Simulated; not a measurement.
# TiZnSr2O6, PBE: a self-consistent calculation at fixed positions

Program: an electronic-structure code (development build), plane waves with its own PAW datasets. The cell is a known structure type with other elements put in, then strained and with its atoms displaced. It was generated, and needn't be a real material.

## Input

Lengths are in Å, energies in eV and positions fractional. Keys for the starting density, mixing and convergence are left out.

```yaml
crystal:
  lattice:
    - [0.014734, 3.917314, 3.941851]
    - [3.967574, -0.020115, 3.9767]
    - [3.992008, 3.976597, -0.044549]
  atoms:
    - { symbol: Ti, position: [0.974482, 0.039722, 0.016413] }
    - { symbol: Zn, position: [0.485697, 0.512061, 0.496236] }
    - { symbol: Sr, position: [0.204193, 0.224489, 0.278267] }
    - { symbol: Sr, position: [0.796992, 0.706053, 0.714983] }
    - { symbol: O, position: [0.752583, 0.235753, 0.260661] }
    - { symbol: O, position: [0.220086, 0.789682, 0.267676] }
    - { symbol: O, position: [0.277755, 0.768396, 0.704499] }
    - { symbol: O, position: [0.709396, 0.27796, 0.74713] }
    - { symbol: O, position: [0.256586, 0.217357, 0.767376] }
    - { symbol: O, position: [0.841356, 0.707791, 0.190124] }
kpoints:
  mp_grid: { grid: [4, 4, 4], shift: [0.5, 0.5, 0.0] }
magnetization:
  spin_polarized: false
scf:
  occupations: { method: cold, width: 0.0521 }
  lower_state_search: "off"
hamiltonian:
  pseudopotentials: { kind: paw }
  xc: pbe
basis:
  ecutwfc: 420
```

## Result

- Free energy: -16318.0687 eV per cell, -1631.8069 eV per atom (its zero depends on the PAW datasets)
- Energy extrapolated to zero smearing: -16318.0673 eV per cell
- Valence electrons: 80
- k-points at the start of the run: 32
- Spin: not polarised

Electrons near each atom are the smooth valence density's integral over a sphere (radii in Å: Ti 1.40, Zn 1.40, Sr 1.40, O 0.95). The spheres may overlap, only waves up to 11 Å⁻¹ are summed, and the values aren't ionic charges.

| Atom | Electrons |
|---|---|
| Ti 1 | 12.26 |
| Zn 2 | 12.21 |
| Sr 3 | 8.15 |
| Sr 4 | 8.08 |
| O 5 | 5.75 |
| O 6 | 5.67 |
| O 7 | 5.57 |
| O 8 | 5.62 |
| O 9 | 5.68 |
| O 10 | 5.61 |

Long-wave Fourier components of the smooth valence density, as its integral over the cell times exp(-iG·r), in electrons:

| h k l | d, Å | Re | Im |
|---|---|---|---|
| 0 0 1 | 4.634 | -3.44 | -1.10 |
| 0 1 0 | 4.596 | -0.53 | -1.89 |
| 1 1 1 | 4.565 | -2.80 | -2.20 |
| 1 0 0 | 4.542 | 4.65 | -0.33 |
| 1 1 0 | 3.981 | 16.7 | -3.50 |
| 0 1 1 | 3.972 | 15.0 | -6.36 |
| 1 0 1 | 3.956 | 16.1 | -2.12 |
| 0 1 -1 | 2.835 | 14.5 | -0.57 |
| 1 1 2 | 2.817 | 14.1 | 2.03 |
| 1 0 -1 | 2.815 | 15.5 | 9.38 |
| 1 2 1 | 2.809 | 13.3 | -4.04 |
| 1 -1 0 | 2.789 | 12.6 | -4.85 |
| 2 1 1 | 2.779 | 14.6 | 2.32 |
| 1 1 -1 | 2.416 | -4.56 | 2.09 |

This state isn't known to be the ground state.
